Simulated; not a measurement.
# Y4B8Ir12, a composed functional: a self-consistent calculation at fixed positions

Program: an electronic-structure code (development build), plane waves with its own PAW datasets. The cell is disordered. It was generated, and needn't be a real material.

## Input

Lengths are in Å, energies in eV and positions fractional. Keys for the starting density, mixing and convergence are left out.

```yaml
crystal:
  lattice:
    - [7.552867, 0.069965, 0.351749]
    - [-0.283793, 7.932632, 0.206946]
    - [-0.447363, 0.225969, 5.555741]
  atoms:
    - { symbol: "Y", position: [0.580161, 0.509138, 0.231513] }
    - { symbol: "Y", position: [0.123606, 0.416211, 0.957199] }
    - { symbol: "Y", position: [0.58179, 0.071751, 0.709099] }
    - { symbol: "Y", position: [0.059896, 0.743945, 0.196682] }
    - { symbol: B, position: [0.928153, 0.580217, 0.53552] }
    - { symbol: B, position: [0.370691, 0.269976, 0.344484] }
    - { symbol: B, position: [0.835543, 0.578322, 0.983463] }
    - { symbol: B, position: [0.894755, 0.442292, 0.253357] }
    - { symbol: B, position: [0.307255, 0.645467, 0.788484] }
    - { symbol: B, position: [0.437439, 0.663343, 0.524926] }
    - { symbol: B, position: [0.738202, 0.846304, 0.04529] }
    - { symbol: B, position: [0.49491, 0.264494, 0.012364] }
    - { symbol: Ir, position: [0.446343, 0.403473, 0.673733] }
    - { symbol: Ir, position: [0.132299, 0.131874, 0.445723] }
    - { symbol: Ir, position: [0.88101, 0.794419, 0.738098] }
    - { symbol: Ir, position: [0.190694, 0.887795, 0.768522] }
    - { symbol: Ir, position: [0.351249, 0.909589, 0.396058] }
    - { symbol: Ir, position: [0.977154, 0.10768, 0.830342] }
    - { symbol: Ir, position: [0.849876, 0.053785, 0.234757] }
    - { symbol: Ir, position: [0.267694, 0.102951, 0.052018] }
    - { symbol: Ir, position: [0.65945, 0.819791, 0.409089] }
    - { symbol: Ir, position: [0.456355, 0.809125, 0.016351] }
    - { symbol: Ir, position: [0.158486, 0.444708, 0.450517] }
    - { symbol: Ir, position: [0.771016, 0.31337, 0.956127] }
kpoints:
  mp_grid: { grid: [3, 3, 3], shift: [0.5, 0.0, 0.0] }
magnetization:
  spin_polarized: false
scf:
  occupations: { method: fermi_dirac }
  lower_state_search: "off"
hamiltonian:
  pseudopotentials: { kind: paw }
  xc: { exchange: r2scan, correlation: pbe }
basis:
  ecutwfc: 500
```

## Result

- Free energy: -160045.4672 eV per cell, -6668.5611 eV per atom (its zero depends on the PAW datasets)
- Energy extrapolated to zero smearing: -160045.2383 eV per cell
- Valence electrons: 272
- k-points at the start of the run: 14
- Spin: not polarised

Electrons near each atom are the smooth valence density's integral over a sphere (radii in Å: Y 1.40, B 1.15, Ir 1.40). The spheres may overlap, only waves up to 11 Å⁻¹ are summed, and the values aren't ionic charges.

| Atom | Electrons |
|---|---|
| Y 1 | 9.35 |
| Y 2 | 9.32 |
| Y 3 | 9.16 |
| Y 4 | 9.24 |
| B 5 | 2.78 |
| B 6 | 3.01 |
| B 7 | 3.08 |
| B 8 | 3.05 |
| B 9 | 3.10 |
| B 10 | 3.15 |
| B 11 | 3.19 |
| B 12 | 3.12 |
| Ir 13 | 16.38 |
| Ir 14 | 16.56 |
| Ir 15 | 16.53 |
| Ir 16 | 16.80 |
| Ir 17 | 16.74 |
| Ir 18 | 16.61 |
| Ir 19 | 16.30 |
| Ir 20 | 16.63 |
| Ir 21 | 16.63 |
| Ir 22 | 16.52 |
| Ir 23 | 16.48 |
| Ir 24 | 16.51 |

Long-wave Fourier components of the smooth valence density, as its integral over the cell times exp(-iG·r), in electrons:

| h k l | d, Å | Re | Im |
|---|---|---|---|
| 0 1 0 | 7.919 | 39.0 | 1.75 |
| 1 0 0 | 7.555 | 10.3 | -21.0 |
| 0 0 1 | 5.562 | 4.75 | 3.97 |
| 1 -1 0 | 5.530 | 18.5 | 10.1 |
| 1 1 0 | 5.405 | 4.01 | -21.1 |
| 0 1 1 | 4.706 | 8.86 | -12.4 |
| 1 0 -1 | 4.549 | 3.24 | 7.82 |
| 1 0 1 | 4.413 | 7.19 | 21.6 |
| 0 1 -1 | 4.412 | 0.72 | -9.78 |
| 1 -1 -1 | 4.069 | -36.1 | -17.1 |
| 0 2 0 | 3.960 | 4.93 | 28.7 |
| 1 1 1 | 3.924 | 3.25 | 2.04 |
| 1 1 -1 | 3.830 | 38.3 | -32.3 |
| 1 -1 1 | 3.789 | -3.23 | -6.79 |

This state isn't known to be the ground state.
